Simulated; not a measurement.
# Pt6Eu2P2, r2SCAN: a self-consistent calculation at fixed positions

Program: an electronic-structure code (development build), plane waves with its own PAW datasets. The cell matches entry 7701236 of the Crystallography Open Database, at 0.980 times its volume per atom.

## Input

Lengths are in Å, energies in eV and positions fractional. Keys for the starting density, mixing and convergence are left out.

```yaml
crystal:
  lattice:
    - [5.70704803, 0.0, 0.0]
    - [0.0, 5.70704803, 0.0]
    - [0.0, 0.0, 5.38550027]
  atoms:
    - { symbol: Pt, position: [0.0, 0.5, 0.1451] }
    - { symbol: Pt, position: [0.5, 0.0, 0.8549] }
    - { symbol: Pt, position: [0.25, 0.25, 0.5] }
    - { symbol: Pt, position: [0.25, 0.75, 0.5] }
    - { symbol: Pt, position: [0.75, 0.75, 0.5] }
    - { symbol: Pt, position: [0.75, 0.25, 0.5] }
    - { symbol: Eu, position: [0.0, 0.0, 0.0] }
    - { symbol: Eu, position: [0.5, 0.5, 0.0] }
    - { symbol: P, position: [0.0, 0.5, 0.7211] }
    - { symbol: P, position: [0.5, 0.0, 0.2789] }
kpoints:
  mp_grid: { grid: [3, 3, 4], shift: [0.0, 0.0, 0.0] }
magnetization:
  spin_polarized: false
scf:
  occupations: { method: tetrahedron }
hamiltonian:
  pseudopotentials: { kind: paw }
  xc: r2scan
basis:
  ecutwfc: 500
```

## Result

- Free energy: -94295.1909 eV per cell, -9429.5191 eV per atom (its zero depends on the PAW datasets)
- Valence electrons: 152
- k-points at the start of the run: 19 (the crystal's symmetry wasn't imposed)
- Spin: not polarised

Electrons near each atom are the smooth valence density's integral over a sphere (radii in Å: Pt 1.40, Eu 1.40, P 1.39). The spheres may overlap, only waves up to 11 Å⁻¹ are summed, and the values aren't ionic charges.

| Atom | Electrons |
|---|---|
| Pt 1 | 17.29 |
| Pt 2 | 17.29 |
| Pt 3 | 17.22 |
| Pt 4 | 17.22 |
| Pt 5 | 17.22 |
| Pt 6 | 17.22 |
| Eu 7 | 14.71 |
| Eu 8 | 14.71 |
| P 9 | 5.47 |
| P 10 | 5.47 |

Long-wave Fourier components of the smooth valence density, as its integral over the cell times exp(-iG·r), in electrons:

| h k l | d, Å | Re | Im |
|---|---|---|---|
| 0 0 1 | 5.386 | -16.0 | 0.00 |
| 1 1 0 | 4.035 | -8.69 | 0.00 |
| 1 -1 0 | 4.035 | -8.69 | 0.00 |
| 0 1 1 | 3.917 | 0.00 | 15.6 |
| 0 1 -1 | 3.917 | 0.00 | -15.6 |
| 1 0 1 | 3.917 | 0.00 | -15.6 |
| 1 0 -1 | 3.917 | 0.00 | 15.6 |
| 1 1 1 | 3.229 | 6.60 | 0.00 |
| 1 1 -1 | 3.229 | 6.61 | 0.00 |
| 1 -1 1 | 3.229 | 6.61 | 0.00 |
| 1 -1 -1 | 3.229 | 6.60 | 0.00 |
| 0 2 0 | 2.853 | 0.59 | 0.00 |
| 2 0 0 | 2.853 | 0.60 | 0.01 |
| 0 0 2 | 2.693 | 48.9 | 0.00 |

This state isn't known to be the ground state.
